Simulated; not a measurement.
# Zn2Ag2, r2SCAN with spin-orbit coupling: a self-consistent calculation at fixed positions

Program: an electronic-structure code (development build), plane waves with its own PAW datasets. The cell is a known structure type with other elements put in, at an estimated volume. It was generated, and needn't be a real material.

## Input

Lengths are in Å, energies in eV and positions fractional. Keys for the starting density, mixing and convergence are left out.

```yaml
crystal:
  lattice:
    - [2.967543, 0.0, 0.0]
    - [-1.483772, 2.569981, 0.0]
    - [-1.483772, 0.85666, 8.937527]
  atoms:
    - { symbol: Zn, position: [0.37457, 0.62543, 0.12371] }
    - { symbol: Zn, position: [0.62543, 0.37457, 0.87629] }
    - { symbol: Ag, position: [0.8782, 0.1218, 0.6346] }
    - { symbol: Ag, position: [0.1218, 0.8782, 0.3654] }
kpoints:
  mp_grid: { grid: [7, 7, 2], shift: [0.5, 0.5, 0.0] }
magnetization:
  noncollinear: true
  spin_orbit: true
scf:
  occupations: { method: fermi_dirac }
hamiltonian:
  pseudopotentials: { kind: paw_fr }
  xc: r2scan
basis:
  ecutwfc: 500
```

## Result

- Free energy: -21839.2940 eV per cell, -5459.8235 eV per atom (its zero depends on the PAW datasets)
- Energy extrapolated to zero smearing: -21839.2791 eV per cell
- Valence electrons: 62
- k-points at the start of the run: 32
- Spin: spinor wavefunctions, with every site's spin moment under 0.01 μB

Electrons near each atom are the smooth valence density's integral over a sphere (radii in Å: Zn 1.40, Ag 1.40). The spheres may overlap, only waves up to 11 Å⁻¹ are summed, and the values aren't ionic charges.

| Atom | Electrons |
|---|---|
| Zn 1 | 11.14 |
| Zn 2 | 11.14 |
| Ag 3 | 18.09 |
| Ag 4 | 18.09 |

Long-wave Fourier components of the smooth valence density, as its integral over the cell times exp(-iG·r), in electrons:

| h k l | d, Å | Re | Im |
|---|---|---|---|
| 0 0 1 | 8.938 | -7.65 | 0.00 |
| 0 0 2 | 4.469 | -3.43 | 0.00 |
| 0 0 3 | 2.979 | 9.14 | 0.00 |
| 0 1 0 | 2.558 | 5.16 | 0.00 |
| 1 -1 -1 | 2.558 | 5.17 | 0.00 |
| 1 0 0 | 2.558 | 5.16 | 0.00 |
| 0 1 1 | 2.524 | 0.80 | 0.00 |
| 1 -1 0 | 2.524 | 0.81 | 0.00 |
| 1 0 -1 | 2.524 | 0.80 | 0.00 |
| 1 -1 -2 | 2.400 | -35.3 | 0.00 |
| 0 1 -1 | 2.400 | -35.3 | 0.00 |
| 1 0 1 | 2.400 | -35.3 | 0.00 |
| 0 1 2 | 2.318 | -5.56 | 0.00 |
| 1 0 -2 | 2.318 | -5.56 | 0.00 |

This state isn't known to be the ground state.
